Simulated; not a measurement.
# La2O4Mo2, a composed functional: a self-consistent calculation at fixed positions

Program: an electronic-structure code (development build), plane waves with its own PAW datasets. The cell is a known structure type with other elements put in, at an estimated volume. It was generated, and needn't be a real material.

## Input

Lengths are in Å, energies in eV and positions fractional. Keys for the starting density, mixing and convergence are left out.

```yaml
crystal:
  lattice:
    - [1.866387, 3.232673, 0.0]
    - [-1.866387, 3.232673, 0.0]
    - [0.0, 0.0, 12.028378]
  atoms:
    - { symbol: La, position: [0.0, 0.0, 0.0] }
    - { symbol: La, position: [0.0, 0.0, 0.5] }
    - { symbol: O, position: [0.3333, 0.3334, 0.0905] }
    - { symbol: O, position: [0.6666, 0.6667, 0.5905] }
    - { symbol: O, position: [0.3333, 0.3334, 0.4095] }
    - { symbol: O, position: [0.6667, 0.6667, 0.9095] }
    - { symbol: Mo, position: [0.3333, 0.3334, 0.25] }
    - { symbol: Mo, position: [0.6666, 0.6667, 0.75] }
kpoints:
  mp_grid: { grid: [6, 6, 2], shift: [0.0, 0.0, 0.5] }
magnetization:
  spin_polarized: false
scf:
  occupations: { method: fermi_dirac }
  lower_state_search: "off"
hamiltonian:
  pseudopotentials: { kind: paw }
  xc: { exchange: r2scan, correlation: pbe }
basis:
  ecutwfc: 500
```

## Result

- Free energy: -24741.4675 eV per cell, -3092.6834 eV per atom (its zero depends on the PAW datasets)
- Energy extrapolated to zero smearing: -24741.3346 eV per cell
- Valence electrons: 74
- k-points at the start of the run: 36
- Spin: not polarised

Electrons near each atom are the smooth valence density's integral over a sphere (radii in Å: La 1.40, O 0.95, Mo 1.40). The spheres may overlap, only waves up to 11 Å⁻¹ are summed, and the values aren't ionic charges.

| Atom | Electrons |
|---|---|
| La 1 | 8.29 |
| La 2 | 8.29 |
| O 3 | 5.82 |
| O 4 | 5.82 |
| O 5 | 5.82 |
| O 6 | 5.82 |
| Mo 7 | 12.60 |
| Mo 8 | 12.60 |

Long-wave Fourier components of the smooth valence density, as its integral over the cell times exp(-iG·r), in electrons:

| h k l | d, Å | Re | Im |
|---|---|---|---|
| 0 0 2 | 6.014 | 1.95 | 0.00 |
| 1 0 0 | 3.233 | -8.33 | 0.00 |
| 0 1 0 | 3.233 | -8.33 | 0.01 |
| 1 1 0 | 3.233 | -8.32 | 0.00 |
| 1 0 1 | 3.122 | -22.1 | 0.00 |
| 1 0 -1 | 3.122 | 22.1 | 0.01 |
| 0 1 1 | 3.122 | -22.1 | 0.01 |
| 0 1 -1 | 3.122 | 22.1 | -0.01 |
| 1 1 1 | 3.122 | 22.1 | 0.00 |
| 1 1 -1 | 3.122 | -22.1 | 0.00 |
| 0 0 4 | 3.007 | 12.3 | 0.00 |
| 0 1 2 | 2.847 | 10.7 | 0.00 |
| 0 1 -2 | 2.847 | 10.7 | 0.00 |
| 1 0 2 | 2.847 | 10.7 | 0.00 |

This state isn't known to be the ground state.
